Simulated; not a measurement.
# V2F2Br2, HSE06: a self-consistent calculation at fixed positions

Program: an electronic-structure code (development build), plane waves with its own PAW datasets. The cell is a known structure type with other elements put in, at an estimated volume. It was generated, and needn't be a real material.

## Input

Lengths are in Å, energies in eV and positions fractional. Keys for the starting density, mixing and convergence are left out.

```yaml
crystal:
  lattice:
    - [3.895089, 0.0, 0.0]
    - [0.0, 3.487523, 0.0]
    - [0.0, 0.0, 8.693013]
  atoms:
    - { symbol: V, position: [0.25, 0.25, 0.104], spin: 2.0 }
    - { symbol: V, position: [0.75, 0.75, 0.896], spin: -2.0 }
    - { symbol: F, position: [0.25, 0.75, 0.963] }
    - { symbol: F, position: [0.75, 0.25, 0.037] }
    - { symbol: Br, position: [0.25, 0.75, 0.328] }
    - { symbol: Br, position: [0.75, 0.25, 0.672] }
kpoints:
  mp_grid: { grid: [5, 5, 2], shift: [0, 0, 0] }
magnetization:
  spin_polarized: true
scf:
  occupations: { method: fermi_dirac, width: 0.1021 }
hamiltonian:
  pseudopotentials: { kind: paw }
  xc: hse06
basis:
  ecutwfc: 420
```

## Result

- Free energy: -13014.8081 eV per cell, -2169.1347 eV per atom (its zero depends on the PAW datasets)
- Energy extrapolated to zero smearing: -13014.8081 eV per cell
- Valence electrons: 54
- k-points at the start of the run: 18
- Spin: collinear
- Total spin moment of the cell: about 0.0 μB

Electrons near each atom are the smooth valence density's integral over a sphere (radii in Å: V 1.40, F 0.96, Br 1.40). The spheres may overlap, only waves up to 11 Å⁻¹ are summed, and the values aren't ionic charges. The spin moments are the program's own, from other spheres that don't overlap.

| Atom | Electrons | Spin moment, μB |
|---|---|---|
| V 1 | 12.20 | 2.21 |
| V 2 | 12.20 | -2.21 |
| F 3 | 6.84 | -0.02 |
| F 4 | 6.84 | 0.02 |
| Br 5 | 6.12 | -0.01 |
| Br 6 | 6.12 | 0.01 |

Long-wave Fourier components of the smooth valence density, as its integral over the cell times exp(-iG·r), in electrons:

| h k l | d, Å | Re | Im |
|---|---|---|---|
| 0 0 1 | 8.693 | 26.3 | 0.00 |
| 0 0 2 | 4.346 | 11.0 | 0.00 |
| 1 0 1 | 3.555 | -15.2 | 0.00 |
| 1 0 -1 | 3.555 | 15.2 | 0.00 |
| 0 1 1 | 3.237 | -7.42 | 0.00 |
| 0 1 -1 | 3.237 | 7.42 | 0.00 |
| 1 0 2 | 2.901 | -6.77 | 0.00 |
| 1 0 -2 | 2.901 | 6.77 | 0.00 |
| 0 0 3 | 2.898 | 7.35 | 0.00 |
| 0 1 2 | 2.720 | -23.5 | 0.00 |
| 0 1 -2 | 2.720 | 23.5 | 0.00 |
| 1 1 0 | 2.598 | -0.95 | 0.00 |
| 1 -1 0 | 2.598 | 0.95 | 0.00 |
| 1 1 1 | 2.489 | -3.77 | 0.00 |

This state isn't known to be the ground state. A hybrid can settle in a wrong state on a partly filled d or f shell, so these values are doubtful.
